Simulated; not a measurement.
# Tm2Ba3SO5, LDA: a self-consistent calculation at fixed positions

Program: an electronic-structure code (development build), plane waves with its own PAW datasets. The cell is a known structure type with other elements put in, at an estimated volume. It was generated, and needn't be a real material.

## Input

Lengths are in Å, energies in eV and positions fractional. Keys for the starting density, mixing and convergence are left out.

```yaml
crystal:
  lattice:
    - [4.25416891, 0.0, 0.0]
    - [0.0, 4.25416891, 0.0]
    - [0.0, 0.0, 11.47020935]
  atoms:
    - { symbol: Tm, position: [0.5, 0.5, 0.17758] }
    - { symbol: Tm, position: [0.5, 0.5, 0.82242] }
    - { symbol: Ba, position: [0.0, 0.0, 0.0] }
    - { symbol: Ba, position: [0.0, 0.0, 0.33754] }
    - { symbol: Ba, position: [0.0, 0.0, 0.66246] }
    - { symbol: S, position: [0.5, 0.5, 0.5] }
    - { symbol: O, position: [0.0, 0.5, 0.2001] }
    - { symbol: O, position: [0.5, 0.0, 0.2001] }
    - { symbol: O, position: [0.0, 0.5, 0.7999] }
    - { symbol: O, position: [0.5, 0.0, 0.7999] }
    - { symbol: O, position: [0.5, 0.5, 0.0] }
kpoints:
  mp_grid: { grid: [4, 4, 2], shift: [0.5, 0.5, 0.5] }
magnetization:
  spin_polarized: false
scf:
  occupations: { method: fermi_dirac }
  lower_state_search: "off"
hamiltonian:
  pseudopotentials: { kind: paw }
  xc: lda
basis:
  ecutwfc: 420
```

## Result

- Free energy: -46366.8182 eV per cell, -4215.1653 eV per atom (its zero depends on the PAW datasets)
- Energy extrapolated to zero smearing: -46366.3905 eV per cell
- Valence electrons: 112
- k-points at the start of the run: 3
- Spin: not polarised

Electrons near each atom are the smooth valence density's integral over a sphere (radii in Å: Tm 1.40, Ba 1.40, S 1.32, O 0.95). The spheres may overlap, only waves up to 11 Å⁻¹ are summed, and the values aren't ionic charges.

| Atom | Electrons |
|---|---|
| Tm 1 | 21.47 |
| Tm 2 | 21.47 |
| Ba 3 | 7.35 |
| Ba 4 | 7.40 |
| Ba 5 | 7.40 |
| S 6 | 5.16 |
| O 7 | 5.68 |
| O 8 | 5.68 |
| O 9 | 5.68 |
| O 10 | 5.68 |
| O 11 | 5.71 |

Long-wave Fourier components of the smooth valence density, as its integral over the cell times exp(-iG·r), in electrons:

| h k l | d, Å | Re | Im |
|---|---|---|---|
| 0 0 1 | 11.470 | 26.5 | 0.00 |
| 0 0 2 | 5.735 | -31.9 | 0.00 |
| 0 1 0 | 4.254 | -29.7 | 0.00 |
| 1 0 0 | 4.254 | -29.7 | 0.00 |
| 0 1 1 | 3.989 | -17.5 | 0.00 |
| 0 1 -1 | 3.989 | -17.5 | 0.00 |
| 1 0 1 | 3.989 | -17.5 | 0.00 |
| 1 0 -1 | 3.989 | -17.5 | 0.00 |
| 0 0 3 | 3.823 | -35.3 | 0.00 |
| 0 1 2 | 3.417 | 12.8 | 0.00 |
| 0 1 -2 | 3.417 | 12.8 | 0.00 |
| 1 0 2 | 3.417 | 12.8 | 0.00 |
| 1 0 -2 | 3.417 | 12.8 | 0.00 |
| 1 1 0 | 3.008 | 30.8 | 0.00 |

This state isn't known to be the ground state.
